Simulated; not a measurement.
# CNd3As, a composed functional: a self-consistent calculation at fixed positions

Program: an electronic-structure code (development build), plane waves with its own PAW datasets. The cell is a known structure type with other elements put in, then strained and with its atoms displaced. It was generated, and needn't be a real material.

## Input

Lengths are in Å, energies in eV and positions fractional. Keys for the starting density, mixing and convergence are left out.

```yaml
crystal:
  lattice:
    - [4.942499, 0.033006, 0.034931]
    - [0.033006, 4.966068, -0.037256]
    - [0.034931, -0.037256, 5.030517]
  atoms:
    - { symbol: C, position: [0.502818, 0.472471, 0.511687] }
    - { symbol: Nd, position: [0.572873, 0.535787, 0.010927] }
    - { symbol: Nd, position: [0.999734, 0.513514, 0.478006] }
    - { symbol: Nd, position: [0.519864, 0.961604, 0.508249] }
    - { symbol: As, position: [0.001861, 0.93995, 0.018417] }
kpoints:
  mp_grid: { grid: [4, 4, 4], shift: [0.0, 0.0, 0.0] }
magnetization:
  spin_polarized: false
scf:
  occupations: { method: fermi_dirac }
  lower_state_search: "off"
hamiltonian:
  pseudopotentials: { kind: paw }
  xc: { exchange: pbe, correlation: pbe }
basis:
  ecutwfc: 420
```

## Result

- Free energy: -27098.0180 eV per cell, -5419.6036 eV per atom (its zero depends on the PAW datasets)
- Energy extrapolated to zero smearing: -27097.2734 eV per cell
- Valence electrons: 61
- k-points at the start of the run: 36
- Spin: not polarised

Electrons near each atom are the smooth valence density's integral over a sphere (radii in Å: C 1.06, Nd 1.40, As 1.40). The spheres may overlap, only waves up to 11 Å⁻¹ are summed, and the values aren't ionic charges.

| Atom | Electrons |
|---|---|
| C 1 | 3.69 |
| Nd 2 | 11.66 |
| Nd 3 | 11.67 |
| Nd 4 | 11.66 |
| As 5 | 13.93 |

Long-wave Fourier components of the smooth valence density, as its integral over the cell times exp(-iG·r), in electrons:

| h k l | d, Å | Re | Im |
|---|---|---|---|
| 0 0 1 | 5.030 | -0.95 | -2.86 |
| 0 1 0 | 4.965 | -1.78 | 9.83 |
| 1 0 0 | 4.942 | 0.24 | 5.78 |
| 0 1 -1 | 3.560 | 5.02 | 3.15 |
| 1 0 1 | 3.550 | 7.16 | -0.22 |
| 1 1 0 | 3.526 | 3.70 | -0.85 |
| 0 1 1 | 3.507 | 6.31 | 4.35 |
| 1 0 -1 | 3.500 | 6.77 | 4.74 |
| 1 -1 0 | 3.479 | 5.71 | -4.43 |
| 1 -1 1 | 2.889 | 24.1 | -7.11 |
| 1 1 -1 | 2.888 | 23.7 | 0.06 |
| 1 1 1 | 2.887 | 24.1 | -1.28 |
| 1 -1 -1 | 2.834 | 24.9 | -5.55 |
| 0 0 2 | 2.515 | 25.4 | -2.11 |

This state isn't known to be the ground state.
